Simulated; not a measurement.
# Mg8Sr4, r2SCAN: a self-consistent calculation at fixed positions

Program: an electronic-structure code (development build), plane waves with its own PAW datasets. The cell is a known structure type with other elements put in, at an estimated volume. It was generated, and needn't be a real material.

## Input

Lengths are in Å, energies in eV and positions fractional. Keys for the starting density, mixing and convergence are left out.

```yaml
crystal:
  lattice:
    - [3.189006, 5.523516, 0.0]
    - [-3.189006, 5.523516, 0.0]
    - [0.0, 0.0, 10.346622]
  atoms:
    - { symbol: Mg, position: [0.0, 0.0, 0.0] }
    - { symbol: Mg, position: [0.0, 0.0, 0.5] }
    - { symbol: Mg, position: [0.83119, 0.83119, 0.25] }
    - { symbol: Mg, position: [0.16881, 0.66238, 0.75] }
    - { symbol: Mg, position: [0.33762, 0.83119, 0.25] }
    - { symbol: Mg, position: [0.16881, 0.16881, 0.75] }
    - { symbol: Mg, position: [0.83119, 0.33762, 0.25] }
    - { symbol: Mg, position: [0.66238, 0.16881, 0.75] }
    - { symbol: Sr, position: [0.3333, 0.3334, 0.06193] }
    - { symbol: Sr, position: [0.6666, 0.6667, 0.56193] }
    - { symbol: Sr, position: [0.3333, 0.3334, 0.43807] }
    - { symbol: Sr, position: [0.6667, 0.6667, 0.93807] }
kpoints:
  mp_grid: { grid: [3, 3, 2], shift: [0.0, 0.0, 0.0] }
magnetization:
  spin_polarized: false
scf:
  occupations: { method: fermi_dirac }
  lower_state_search: "off"
hamiltonian:
  pseudopotentials: { kind: paw }
  xc: r2scan
basis:
  ecutwfc: 500
```

## Result

- Free energy: -29633.3176 eV per cell, -2469.4431 eV per atom (its zero depends on the PAW datasets)
- Energy extrapolated to zero smearing: -29633.2188 eV per cell
- Valence electrons: 120
- k-points at the start of the run: 8
- Spin: not polarised

Electrons near each atom are the smooth valence density's integral over a sphere (radii in Å: Mg 1.40, Sr 1.40). The spheres may overlap, only waves up to 11 Å⁻¹ are summed, and the values aren't ionic charges.

| Atom | Electrons |
|---|---|
| Mg 1 | 8.84 |
| Mg 2 | 8.84 |
| Mg 3 | 8.85 |
| Mg 4 | 8.85 |
| Mg 5 | 8.85 |
| Mg 6 | 8.85 |
| Mg 7 | 8.85 |
| Mg 8 | 8.85 |
| Sr 9 | 8.00 |
| Sr 10 | 8.00 |
| Sr 11 | 8.00 |
| Sr 12 | 8.00 |

Long-wave Fourier components of the smooth valence density, as its integral over the cell times exp(-iG·r), in electrons:

| h k l | d, Å | Re | Im |
|---|---|---|---|
| 0 1 0 | 5.524 | 10.5 | 0.00 |
| 1 1 0 | 5.524 | 10.5 | 0.00 |
| 1 0 0 | 5.524 | 10.5 | 0.00 |
| 0 0 2 | 5.173 | -13.9 | 0.00 |
| 0 1 1 | 4.873 | 6.01 | 0.00 |
| 0 1 -1 | 4.873 | -6.01 | 0.00 |
| 1 1 1 | 4.873 | -6.01 | 0.00 |
| 1 1 -1 | 4.873 | 6.01 | 0.00 |
| 1 0 1 | 4.873 | 6.01 | 0.00 |
| 1 0 -1 | 4.873 | -6.01 | 0.00 |
| 0 1 2 | 3.776 | 0.34 | 0.00 |
| 0 1 -2 | 3.776 | 0.34 | 0.00 |
| 1 1 2 | 3.776 | 0.34 | 0.00 |
| 1 1 -2 | 3.776 | 0.34 | 0.00 |

This state isn't known to be the ground state.
